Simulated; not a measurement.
# Zn4Te3PdN8H16, PBE +U: a self-consistent calculation at fixed positions

Program: an electronic-structure code (development build), plane waves with its own PAW datasets. The cell is a crystal's, with a point defect. It was generated, and needn't be a real material.

## Input

Lengths are in Å, energies in eV and positions fractional. Keys for the starting density, mixing and convergence are left out.

```yaml
crystal:
  lattice:
    - [8.09262, -0.085292, -0.054438]
    - [-0.069751, 6.747483, -0.017269]
    - [-1.132685, -0.006594, 7.128328]
  atoms:
    - { symbol: Zn, position: [0.383431, 0.958225, 0.551058] }
    - { symbol: Zn, position: [0.88793, 0.962004, 0.550522] }
    - { symbol: Zn, position: [0.11722, 0.453831, 0.452229] }
    - { symbol: Zn, position: [0.619018, 0.456202, 0.448329] }
    - { symbol: Te, position: [0.392483, 0.328238, 0.628846] }
    - { symbol: Te, position: [0.891662, 0.327096, 0.627063] }
    - { symbol: Pd, position: [0.108518, 0.825156, 0.373907] }
    - { symbol: Te, position: [0.605172, 0.827675, 0.371158] }
    - { symbol: "N", position: [0.418116, 0.84083, 0.821409] }
    - { symbol: "N", position: [0.913336, 0.836802, 0.817285] }
    - { symbol: "N", position: [0.083573, 0.331391, 0.183033] }
    - { symbol: "N", position: [0.584558, 0.336108, 0.183758] }
    - { symbol: H, position: [0.40428, 0.688499, 0.805714] }
    - { symbol: H, position: [0.905425, 0.687522, 0.808384] }
    - { symbol: H, position: [0.094207, 0.188195, 0.193736] }
    - { symbol: H, position: [0.59741, 0.187149, 0.193028] }
    - { symbol: H, position: [0.030438, 0.868067, 0.880465] }
    - { symbol: H, position: [0.529337, 0.870144, 0.882755] }
    - { symbol: H, position: [0.473855, 0.363905, 0.120471] }
    - { symbol: H, position: [0.967513, 0.365672, 0.120182] }
    - { symbol: "N", position: [0.30328, 0.901827, 0.930455] }
    - { symbol: "N", position: [0.804247, 0.899924, 0.933501] }
    - { symbol: "N", position: [0.196867, 0.406028, 0.066506] }
    - { symbol: "N", position: [0.696016, 0.406445, 0.065416] }
    - { symbol: H, position: [0.30192, 0.038291, 0.920246] }
    - { symbol: H, position: [0.801195, 0.039897, 0.918975] }
    - { symbol: H, position: [0.197676, 0.540165, 0.079033] }
    - { symbol: H, position: [0.700633, 0.536535, 0.082032] }
    - { symbol: H, position: [0.375488, 0.881826, 0.057884] }
    - { symbol: H, position: [0.87861, 0.880836, 0.057781] }
    - { symbol: H, position: [0.121947, 0.377645, 0.945093] }
    - { symbol: H, position: [0.623055, 0.385949, 0.945905] }
kpoints:
  mp_grid: { grid: [3, 3, 3], shift: [0.0, 0.5, 0.0] }
magnetization:
  spin_polarized: false
scf:
  occupations: { method: fermi_dirac }
  lower_state_search: "off"
hamiltonian:
  pseudopotentials: { kind: paw }
  xc: pbe
  hubbard: { projectors: atomic, sites: [{ species: Pd, l: d, u_eff: 2.36 }] }
basis:
  ecutwfc: 420
```

## Result

- Free energy: -44515.1884 eV per cell, -1391.0996 eV per atom (its zero depends on the PAW datasets)
- Energy extrapolated to zero smearing: -44515.1883 eV per cell
- Valence electrons: 170
- k-points at the start of the run: 14
- Spin: not polarised

Electrons near each atom are the smooth valence density's integral over a sphere (radii in Å: Zn 1.40, Te 1.40, Pd 1.40, N 1.02, H 0.66). The spheres may overlap, only waves up to 11 Å⁻¹ are summed, and the values aren't ionic charges.

| Atom | Electrons |
|---|---|
| Zn 1 | 11.41 |
| Zn 2 | 11.41 |
| Zn 3 | 11.42 |
| Zn 4 | 11.51 |
| Te 5 | 14.30 |
| Te 6 | 14.31 |
| Pd 7 | 17.29 |
| Te 8 | 14.28 |
| N 9 | 5.70 |
| N 10 | 5.67 |
| N 11 | 5.62 |
| N 12 | 5.65 |
| H 13 | 0.93 |
| H 14 | 0.98 |
| H 15 | 1.05 |
| H 16 | 0.97 |
| H 17 | 1.01 |
| H 18 | 1.10 |
| H 19 | 1.09 |
| H 20 | 0.99 |
| N 21 | 5.71 |
| N 22 | 5.68 |
| N 23 | 5.65 |
| N 24 | 5.73 |
| H 25 | 1.17 |
| H 26 | 1.11 |
| H 27 | 1.21 |
| H 28 | 1.27 |
| H 29 | 0.98 |
| H 30 | 1.00 |
| H 31 | 1.02 |
| H 32 | 1.08 |

Eigenvalues of the Hubbard occupation matrices (for one spin):

- Pd 7 4d: 0.96 0.97 0.99 1.00 1.00

Long-wave Fourier components of the smooth valence density, as its integral over the cell times exp(-iG·r), in electrons:

| h k l | d, Å | Re | Im |
|---|---|---|---|
| 1 0 0 | 7.982 | 1.77 | -1.59 |
| 0 0 1 | 7.120 | -49.0 | -1.40 |
| 0 1 0 | 6.746 | 1.12 | 1.58 |
| 1 0 -1 | 5.806 | -1.02 | 2.43 |
| 1 -1 0 | 5.208 | -0.80 | -2.37 |
| 1 1 0 | 5.099 | 2.58 | 0.21 |
| 1 0 1 | 4.928 | -2.62 | 0.46 |
| 0 1 -1 | 4.910 | -11.1 | -10.0 |
| 0 1 1 | 4.884 | 9.43 | 8.35 |
| 1 -1 -1 | 4.426 | 2.31 | 1.17 |
| 1 1 -1 | 4.377 | -2.54 | 1.29 |
| 1 -1 1 | 4.012 | -0.78 | 2.18 |
| 2 0 0 | 3.991 | 11.5 | -2.39 |
| 1 1 1 | 3.948 | -1.84 | -2.08 |

This state isn't known to be the ground state.
